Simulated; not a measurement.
# Ni6Si2, PBEsol with spin-orbit coupling: a self-consistent calculation at fixed positions

Program: an electronic-structure code (development build), plane waves with its own PAW datasets. The cell matches entry 1537795 of the Crystallography Open Database, at 1.041 times its volume per atom.

## Input

Lengths are in Å, energies in eV and positions fractional. Keys for the starting density, mixing and convergence are left out.

```yaml
crystal:
  lattice:
    - [3.59882412, 0.0, 3.59882412]
    - [0.0, 3.59882412, 0.0]
    - [3.59882412, 0.0, -3.59882412]
  atoms:
    - { symbol: Ni, position: [0.25, 0.5, 0.75], spin: 2, spin_axis: [0.70711, 0.0, -0.70711] }
    - { symbol: Ni, position: [0.75, 0.5, 0.25], spin: 2, spin_axis: [0.70711, 0.0, -0.70711] }
    - { symbol: Ni, position: [0.0, 0.0, 0.5], spin: 2, spin_axis: [0.70711, 0.0, -0.70711] }
    - { symbol: Ni, position: [0.5, 0.0, 0.0], spin: 2, spin_axis: [0.70711, 0.0, -0.70711] }
    - { symbol: Ni, position: [0.25, 0.5, 0.25], spin: 2, spin_axis: [0.70711, 0.0, -0.70711] }
    - { symbol: Ni, position: [0.75, 0.5, 0.75], spin: 2, spin_axis: [0.70711, 0.0, -0.70711] }
    - { symbol: Si, position: [0.0, 0.0, 0.0] }
    - { symbol: Si, position: [0.5, 0.0, 0.5] }
kpoints:
  mp_grid: { grid: [4, 5, 4], shift: [0.5, 0.5, 0.5] }
magnetization:
  noncollinear: true
  spin_orbit: true
scf:
  occupations: { method: fermi_dirac }
hamiltonian:
  pseudopotentials: { kind: paw_fr }
  xc: pbesol
basis:
  ecutwfc: 420
```

## Result

- Free energy: -36078.1930 eV per cell, -4509.7741 eV per atom (its zero depends on the PAW datasets)
- Energy extrapolated to zero smearing: -36078.1254 eV per cell
- Valence electrons: 116
- k-points at the start of the run: 12
- Spin: spinor wavefunctions, with every site's spin moment under 0.01 μB

Electrons near each atom are the smooth valence density's integral over a sphere (radii in Å: Ni 1.38, Si 1.40). The spheres may overlap, only waves up to 11 Å⁻¹ are summed, and the values aren't ionic charges.

| Atom | Electrons |
|---|---|
| Ni 1 | 17.88 |
| Ni 2 | 17.88 |
| Ni 3 | 17.87 |
| Ni 4 | 17.87 |
| Ni 5 | 17.88 |
| Ni 6 | 17.88 |
| Si 7 | 3.55 |
| Si 8 | 3.55 |

Long-wave Fourier components of the smooth valence density, as its integral over the cell times exp(-iG·r), in electrons:

| h k l | d, Å | Re | Im |
|---|---|---|---|
| 0 1 0 | 3.599 | -26.3 | 0.00 |
| 1 0 1 | 3.599 | -26.3 | 0.00 |
| 1 0 -1 | 3.599 | -26.3 | 0.00 |
| 0 0 2 | 2.545 | -23.8 | 0.00 |
| 1 1 1 | 2.545 | -23.8 | 0.00 |
| 1 1 -1 | 2.545 | -23.8 | 0.00 |
| 1 -1 1 | 2.545 | -23.8 | 0.00 |
| 1 -1 -1 | 2.545 | -23.8 | 0.00 |
| 2 0 0 | 2.545 | -23.8 | 0.00 |
| 0 1 2 | 2.078 | 64.7 | 0.00 |
| 0 1 -2 | 2.078 | 64.7 | 0.00 |
| 2 1 0 | 2.078 | 64.7 | 0.00 |
| 2 -1 0 | 2.078 | 64.7 | 0.00 |
| 0 2 0 | 1.799 | 56.7 | 0.00 |

This state isn't known to be the ground state.
